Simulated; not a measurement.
# Ag5Ba2LaS6, PBE: a self-consistent calculation at fixed positions

Program: an electronic-structure code (development build), plane waves with its own PAW datasets. The cell is a slab in vacuum. It was generated, and needn't be a real material.

## Input

Lengths are in Å, energies in eV and positions fractional. Keys for the starting density, mixing and convergence are left out.

```yaml
crystal:
  lattice:
    - [13.236561, 0.0, 0.0]
    - [0.715934, -4.292143, 0.0]
    - [0.0, 0.0, 13.726678]
  atoms:
    - { symbol: Ag, position: [0.276189, 0.995731, 0.02326] }
    - { symbol: Ag, position: [0.876678, 0.198563, 0.229256] }
    - { symbol: Ag, position: [0.068504, 0.100502, 0.12704] }
    - { symbol: Ba, position: [0.747256, 0.753066, 0.015352] }
    - { symbol: Ba, position: [0.417978, 0.454161, 0.231327] }
    - { symbol: La, position: [0.710806, 0.751471, 0.350462] }
    - { symbol: S, position: [0.225322, 0.046964, 0.213029] }
    - { symbol: S, position: [0.923256, 0.141597, 0.035385] }
    - { symbol: S, position: [0.45765, 0.947376, 0.044478] }
    - { symbol: S, position: [0.667567, 0.289996, 0.181107] }
    - { symbol: Ag, position: [0.261945, 0.057128, 0.422517] }
    - { symbol: Ag, position: [0.108546, 0.548664, 0.277526] }
    - { symbol: S, position: [0.482538, 0.904324, 0.397775] }
    - { symbol: S, position: [0.932551, 0.617081, 0.322745] }
kpoints:
  mp_grid: { grid: [2, 4, 1], shift: [0.5, 0.5, 0.0] }
magnetization:
  spin_polarized: false
scf:
  occupations: { method: fermi_dirac }
  lower_state_search: "off"
hamiltonian:
  pseudopotentials: { kind: paw }
  xc: pbe
basis:
  ecutwfc: 420
```

## Result

- Free energy: -61521.5454 eV per cell, -4394.3961 eV per atom (its zero depends on the PAW datasets)
- Energy extrapolated to zero smearing: -61521.4905 eV per cell
- Valence electrons: 162
- k-points at the start of the run: 4
- Spin: not polarised

Electrons near each atom are the smooth valence density's integral over a sphere (radii in Å: Ag 1.40, Ba 1.40, La 1.40, S 1.32). The spheres may overlap, only waves up to 11 Å⁻¹ are summed, and the values aren't ionic charges.

| Atom | Electrons |
|---|---|
| Ag 1 | 17.93 |
| Ag 2 | 18.01 |
| Ag 3 | 18.17 |
| Ba 4 | 7.30 |
| Ba 5 | 7.32 |
| La 6 | 8.07 |
| S 7 | 5.27 |
| S 8 | 5.33 |
| S 9 | 5.16 |
| S 10 | 5.18 |
| Ag 11 | 17.76 |
| Ag 12 | 17.98 |
| S 13 | 5.15 |
| S 14 | 5.31 |

Long-wave Fourier components of the smooth valence density, as its integral over the cell times exp(-iG·r), in electrons:

| h k l | d, Å | Re | Im |
|---|---|---|---|
| 0 0 1 | 13.727 | 26.4 | -103 |
| 1 0 0 | 13.056 | 26.3 | -26.6 |
| 1 0 1 | 9.460 | 0.38 | -26.5 |
| 1 0 -1 | 9.460 | 20.2 | 27.8 |
| 0 0 2 | 6.863 | -10.3 | -3.96 |
| 2 0 0 | 6.528 | -19.9 | 3.99 |
| 1 0 2 | 6.075 | -22.3 | -31.1 |
| 1 0 -2 | 6.075 | -27.1 | -3.93 |
| 2 0 1 | 5.895 | -0.56 | 4.37 |
| 2 0 -1 | 5.895 | 6.33 | 3.37 |
| 2 0 2 | 4.730 | -26.6 | -7.10 |
| 2 0 -2 | 4.730 | -20.0 | 24.8 |
| 0 0 3 | 4.576 | 18.2 | -7.76 |
| 3 0 0 | 4.352 | -1.44 | 2.99 |

This state isn't known to be the ground state.
